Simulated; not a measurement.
# S4Cu2Al2, r2SCAN +U: a self-consistent calculation at fixed positions

Program: an electronic-structure code (development build), plane waves with its own PAW datasets. The cell is a known structure type with other elements put in, then strained and with its atoms displaced. It was generated, and needn't be a real material.

## Input

Lengths are in Å, energies in eV and positions fractional. Keys for the starting density, mixing and convergence are left out.

```yaml
crystal:
  lattice:
    - [-0.002414, 5.329374, 0.009762]
    - [5.109606, -0.002414, -0.002141]
    - [2.555678, 2.653989, -5.255862]
  atoms:
    - { symbol: S, position: [0.377644, 0.390217, 0.774973] }
    - { symbol: S, position: [0.568294, 0.157527, 0.268305] }
    - { symbol: S, position: [0.841129, 0.81496, 0.768534] }
    - { symbol: S, position: [0.095316, 0.587209, 0.238595] }
    - { symbol: Cu, position: [0.987357, 0.993126, 0.98308] }
    - { symbol: Cu, position: [0.74486, 0.289069, 0.512367] }
    - { symbol: Al, position: [0.463369, 0.540188, 0.010225] }
    - { symbol: Al, position: [0.223194, 0.744457, 0.514863] }
kpoints:
  mp_grid: { grid: [4, 4, 4], shift: [0.0, 0.0, 0.5] }
magnetization:
  spin_polarized: false
scf:
  occupations: { method: fermi_dirac }
  lower_state_search: "off"
hamiltonian:
  pseudopotentials: { kind: paw }
  xc: r2scan
  hubbard:
    projectors: all-electron-ortho-atomic
    sites: [{ species: Cu, l: d, u_eff: 6.34 }]
basis:
  ecutwfc: 500
```

## Result

- Free energy: -17971.2048 eV per cell, -2246.4006 eV per atom (its zero depends on the PAW datasets)
- Energy extrapolated to zero smearing: -17971.2048 eV per cell
- Valence electrons: 68
- k-points at the start of the run: 32
- Spin: not polarised

Electrons near each atom are the smooth valence density's integral over a sphere (radii in Å: S 1.32, Cu 1.40, Al 1.40). The spheres may overlap, only waves up to 11 Å⁻¹ are summed, and the values aren't ionic charges.

| Atom | Electrons |
|---|---|
| S 1 | 5.64 |
| S 2 | 5.51 |
| S 3 | 5.74 |
| S 4 | 5.85 |
| Cu 5 | 18.59 |
| Cu 6 | 19.02 |
| Al 7 | 3.31 |
| Al 8 | 2.28 |

Eigenvalues of the Hubbard occupation matrices (for one spin):

- Cu 5 3d: 0.99 0.99 0.99 0.99 0.99
- Cu 6 3d: 0.98 0.98 0.99 0.99 0.99

Long-wave Fourier components of the smooth valence density, as the integral over the cell of the density times exp(-iG·r), in electrons:

| h k l | d, Å | Re | Im |
|---|---|---|---|
| 0 0 1 | 5.260 | 1.09 | 3.14 |
| 1 0 0 | 4.761 | 14.0 | 16.5 |
| 1 0 1 | 4.747 | 13.5 | -13.4 |
| 0 1 1 | 4.598 | 17.1 | 17.8 |
| 0 1 0 | 4.595 | 8.40 | -14.1 |
| 1 -1 0 | 3.690 | 1.10 | -5.48 |
| 1 1 1 | 3.687 | 0.50 | 9.18 |
| 1 -1 -1 | 3.025 | 31.1 | -5.74 |
| 1 1 0 | 3.022 | 27.1 | 8.89 |
| 1 -1 1 | 3.016 | 29.5 | 15.7 |
| 1 1 2 | 3.016 | 29.5 | -10.5 |
| 1 0 -1 | 2.934 | 16.8 | -14.6 |
| 1 0 2 | 2.924 | 15.3 | 17.1 |
| 0 1 2 | 2.892 | 10.3 | -8.90 |

This state isn't known to be the ground state.
